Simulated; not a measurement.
# F6ZrV, PBE with spin-orbit coupling: a self-consistent calculation at fixed positions

Program: an electronic-structure code (development build), plane waves with its own PAW datasets. The cell is strained, with displaced atoms. It was generated, and needn't be a real material.

## Input

Lengths are in Å, energies in eV and positions fractional. Keys for the starting density, mixing and convergence are left out.

```yaml
crystal:
  lattice:
    - [0.142269, 4.277766, 4.223178]
    - [4.004964, 0.203297, 4.16215]
    - [4.230875, 4.442649, -0.022614]
  atoms:
    - { symbol: F, position: [0.251413, 0.73164, 0.267785] }
    - { symbol: F, position: [0.255671, 0.73528, 0.765874] }
    - { symbol: F, position: [0.724176, 0.222588, 0.775339] }
    - { symbol: F, position: [0.709923, 0.305058, 0.228271] }
    - { symbol: F, position: [0.260037, 0.277513, 0.729884] }
    - { symbol: F, position: [0.753166, 0.767628, 0.246014] }
    - { symbol: Zr, position: [0.021479, 0.965459, 0.023723] }
    - { symbol: V, position: [0.4712, 0.516938, 0.519914], spin: 2, spin_axis: [-0.43569, 0.59479, 0.67557] }
kpoints:
  mp_grid: { grid: [4, 4, 4], shift: [0.0, 0.5, 0.0] }
magnetization:
  noncollinear: true
  spin_orbit: true
scf:
  occupations: { method: methfessel_paxton, width: 0.0188 }
hamiltonian:
  pseudopotentials: { kind: paw_fr }
  xc: pbe
basis:
  ecutwfc: 420
```

## Result

- Free energy: -11955.7487 eV per cell, -1494.4686 eV per atom (its zero depends on the PAW datasets)
- Energy extrapolated to zero smearing: -11955.7487 eV per cell
- Valence electrons: 67
- k-points at the start of the run: 64
- Spin: spinor wavefunctions
- Total spin moment of the cell: about (-1.3, 1.8, 2.0) μB

Electrons near each atom are the smooth valence density's integral over a sphere (radii in Å: F 0.96, Zr 1.40, V 1.40). The spheres may overlap, only waves up to 11 Å⁻¹ are summed, and the values aren't ionic charges. The spin moments are the program's own, under a smooth weight round each atom that overlaps its neighbours', so an atom can show some of a neighbour's spin and they needn't add up to the total.

| Atom | Electrons | Spin moment (x, y, z), μB |
|---|---|---|
| F 1 | 6.74 | -0.05, 0.07, 0.08 |
| F 2 | 6.78 | -0.08, 0.11, 0.13 |
| F 3 | 6.68 | -0.03, 0.04, 0.05 |
| F 4 | 6.70 | -0.04, 0.06, 0.07 |
| F 5 | 6.73 | -0.08, 0.11, 0.12 |
| F 6 | 6.73 | -0.03, 0.04, 0.05 |
| Zr 7 | 10.07 | -0.08, 0.11, 0.12 |
| V 8 | 12.48 | -0.97, 1.33, 1.51 |

Long-wave Fourier components of the smooth valence density, as its integral over the cell times exp(-iG·r), in electrons:

| h k l | d, Å | Re | Im |
|---|---|---|---|
| 0 0 1 | 4.971 | -0.85 | 0.05 |
| 1 1 1 | 4.932 | -2.71 | -0.14 |
| 1 0 0 | 4.711 | -5.21 | -3.10 |
| 0 1 0 | 4.619 | -5.04 | 3.12 |
| 1 0 1 | 4.246 | 29.3 | 1.12 |
| 1 1 0 | 4.203 | 29.8 | 6.20 |
| 0 1 1 | 4.034 | 29.4 | -1.10 |
| 1 1 2 | 3.063 | 3.09 | -2.77 |
| 2 1 1 | 3.003 | 3.09 | 0.98 |
| 0 1 -1 | 2.971 | 2.68 | 0.12 |
| 1 0 -1 | 2.942 | 2.45 | 5.18 |
| 1 2 1 | 2.881 | 2.96 | 6.03 |
| 1 -1 0 | 2.803 | 2.99 | -0.20 |
| 2 1 2 | 2.614 | 1.91 | -1.40 |

This state isn't known to be the ground state.
